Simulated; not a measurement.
# FeF6Rb2K, BLYP +U: a self-consistent calculation at fixed positions

Program: an electronic-structure code (development build), plane waves with its own PAW datasets. The cell matches entry 1518173 of the Crystallography Open Database, at 0.972 times its volume per atom.

## Input

Lengths are in Å, energies in eV and positions fractional. Keys for the starting density, mixing and convergence are left out.

```yaml
crystal:
  lattice:
    - [0.0, 4.39261235, 4.39261235]
    - [4.39261235, 0.0, 4.39261235]
    - [4.39261235, 4.39261235, 0.0]
  atoms:
    - { symbol: Fe, position: [0.0, 0.0, 0.0] }
    - { symbol: F, position: [0.7843, 0.2157, 0.2157] }
    - { symbol: F, position: [0.2157, 0.7843, 0.2157] }
    - { symbol: F, position: [0.2157, 0.7843, 0.7843] }
    - { symbol: F, position: [0.7843, 0.2157, 0.7843] }
    - { symbol: F, position: [0.2157, 0.2157, 0.7843] }
    - { symbol: F, position: [0.7843, 0.7843, 0.2157] }
    - { symbol: Rb, position: [0.25, 0.25, 0.25] }
    - { symbol: Rb, position: [0.75, 0.75, 0.75] }
    - { symbol: K, position: [0.5, 0.5, 0.5] }
kpoints:
  mp_grid: { grid: [4, 4, 4], shift: [0.0, 0.0, 0.0] }
magnetization:
  spin_polarized: false
scf:
  occupations: { method: fermi_dirac }
  lower_state_search: "off"
hamiltonian:
  pseudopotentials: { kind: paw }
  xc: blyp
  hubbard:
    projectors: all-electron-ortho-atomic
    sites: [{ species: Fe, l: d, u_eff: 1.86 }]
basis:
  ecutwfc: 420
```

## Result

- Free energy: -17463.8066 eV per cell, -1746.3807 eV per atom (its zero depends on the PAW datasets)
- Energy extrapolated to zero smearing: -17463.6731 eV per cell
- Valence electrons: 85
- k-points at the start of the run: 8
- Spin: not polarised

Electrons near each atom are the smooth valence density's integral over a sphere (radii in Å: Fe 1.40, F 0.96, Rb 1.40, K 1.40). The spheres may overlap, only waves up to 11 Å⁻¹ are summed, and the values aren't ionic charges.

| Atom | Electrons |
|---|---|
| Fe 1 | 16.68 |
| F 2 | 6.71 |
| F 3 | 6.71 |
| F 4 | 6.71 |
| F 5 | 6.71 |
| F 6 | 6.71 |
| F 7 | 6.71 |
| Rb 8 | 7.44 |
| Rb 9 | 7.44 |
| K 10 | 7.94 |

Eigenvalues of the Hubbard occupation matrices (for one spin):

- Fe 1 3d: 0.25 0.25 0.86 0.86 0.86

Long-wave Fourier components of the smooth valence density, as its integral over the cell times exp(-iG·r), in electrons:

| h k l | d, Å | Re | Im |
|---|---|---|---|
| 0 0 1 | 5.072 | 15.1 | 0.00 |
| 0 1 0 | 5.072 | 15.1 | 0.00 |
| 1 0 0 | 5.072 | 15.1 | 0.00 |
| 1 1 1 | 5.072 | 15.1 | 0.00 |
| 0 1 1 | 4.393 | 21.7 | 0.00 |
| 1 0 1 | 4.393 | 21.7 | 0.00 |
| 1 1 0 | 4.393 | 21.7 | 0.00 |
| 0 1 -1 | 3.106 | 16.2 | 0.00 |
| 1 0 -1 | 3.106 | 16.2 | 0.00 |
| 1 1 2 | 3.106 | 16.2 | 0.00 |
| 1 2 1 | 3.106 | 16.2 | 0.00 |
| 1 -1 0 | 3.106 | 16.2 | 0.00 |
| 2 1 1 | 3.106 | 16.2 | 0.00 |
| 0 1 2 | 2.649 | 4.15 | 0.00 |

This state isn't known to be the ground state.
